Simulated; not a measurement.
# As3In3RbO3Cl, a composed functional: a self-consistent calculation at fixed positions

Program: an electronic-structure code (development build), plane waves with its own PAW datasets. The cell is a stack of two films. It was generated, and needn't be a real material.

## Input

Lengths are in Å, energies in eV and positions fractional. Keys for the starting density, mixing and convergence are left out.

```yaml
crystal:
  lattice:
    - [4.378597, -0.038989, 0.006937]
    - [0.178317, -4.393356, -0.007837]
    - [0.022572, 0.026248, 14.21178]
  atoms:
    - { symbol: As, position: [0.280403, 0.456139, 0.154615] }
    - { symbol: As, position: [0.775635, 0.951268, 0.36436] }
    - { symbol: As, position: [0.257274, 0.460594, 0.566633] }
    - { symbol: In, position: [0.272681, 0.960581, 0.051711] }
    - { symbol: In, position: [0.7673, 0.450146, 0.252713] }
    - { symbol: In, position: [0.265923, 0.958767, 0.461921] }
    - { symbol: Rb, position: [0.23837, 0.127892, 0.717968] }
    - { symbol: O, position: [0.39237, 0.702943, 0.888586] }
    - { symbol: O, position: [0.762926, 0.67981, 0.759411] }
    - { symbol: O, position: [0.78749, 0.309447, 0.885711] }
    - { symbol: Cl, position: [0.731547, 0.623874, 0.868988] }
kpoints:
  mp_grid: { grid: [4, 4, 2], shift: [0.0, 0.5, 0.5] }
magnetization:
  spin_polarized: false
scf:
  occupations: { method: fermi_dirac }
  lower_state_search: "off"
hamiltonian:
  pseudopotentials: { kind: paw }
  xc: { exchange: r2scan, correlation: pbesol }
basis:
  ecutwfc: 500
```

## Result

- Free energy: -37547.2339 eV per cell, -3413.3849 eV per atom (its zero depends on the PAW datasets)
- Energy extrapolated to zero smearing: -37547.1628 eV per cell
- Valence electrons: 118
- k-points at the start of the run: 16
- Spin: not polarised

Electrons near each atom are the smooth valence density's integral over a sphere (radii in Å: As 1.40, In 1.40, Rb 1.40, O 0.95, Cl 1.28). The spheres may overlap, only waves up to 11 Å⁻¹ are summed, and the values aren't ionic charges.

| Atom | Electrons |
|---|---|
| As 1 | 14.20 |
| As 2 | 14.15 |
| As 3 | 14.03 |
| In 4 | 11.31 |
| In 5 | 11.46 |
| In 6 | 11.51 |
| Rb 7 | 7.56 |
| O 8 | 5.85 |
| O 9 | 5.76 |
| O 10 | 6.03 |
| Cl 11 | 8.84 |

Long-wave Fourier components of the smooth valence density, as its integral over the cell times exp(-iG·r), in electrons:

| h k l | d, Å | Re | Im |
|---|---|---|---|
| 0 0 1 | 14.212 | -3.22 | -9.76 |
| 0 0 2 | 7.106 | -1.11 | 4.26 |
| 0 0 3 | 4.737 | -14.0 | -0.95 |
| 0 1 0 | 4.392 | -7.41 | 3.12 |
| 1 0 0 | 4.373 | -4.68 | -16.1 |
| 0 1 -1 | 4.200 | -5.75 | 4.52 |
| 0 1 1 | 4.191 | -12.5 | -1.00 |
| 1 0 1 | 4.184 | -0.65 | 0.91 |
| 1 0 -1 | 4.176 | -9.24 | 3.85 |
| 0 1 -2 | 3.742 | 29.4 | -16.0 |
| 1 0 2 | 3.730 | -43.9 | -27.5 |
| 0 1 2 | 3.729 | 3.24 | 24.3 |
| 1 0 -2 | 3.719 | 36.3 | -30.4 |
| 0 0 4 | 3.553 | -9.13 | -3.39 |

This state isn't known to be the ground state.
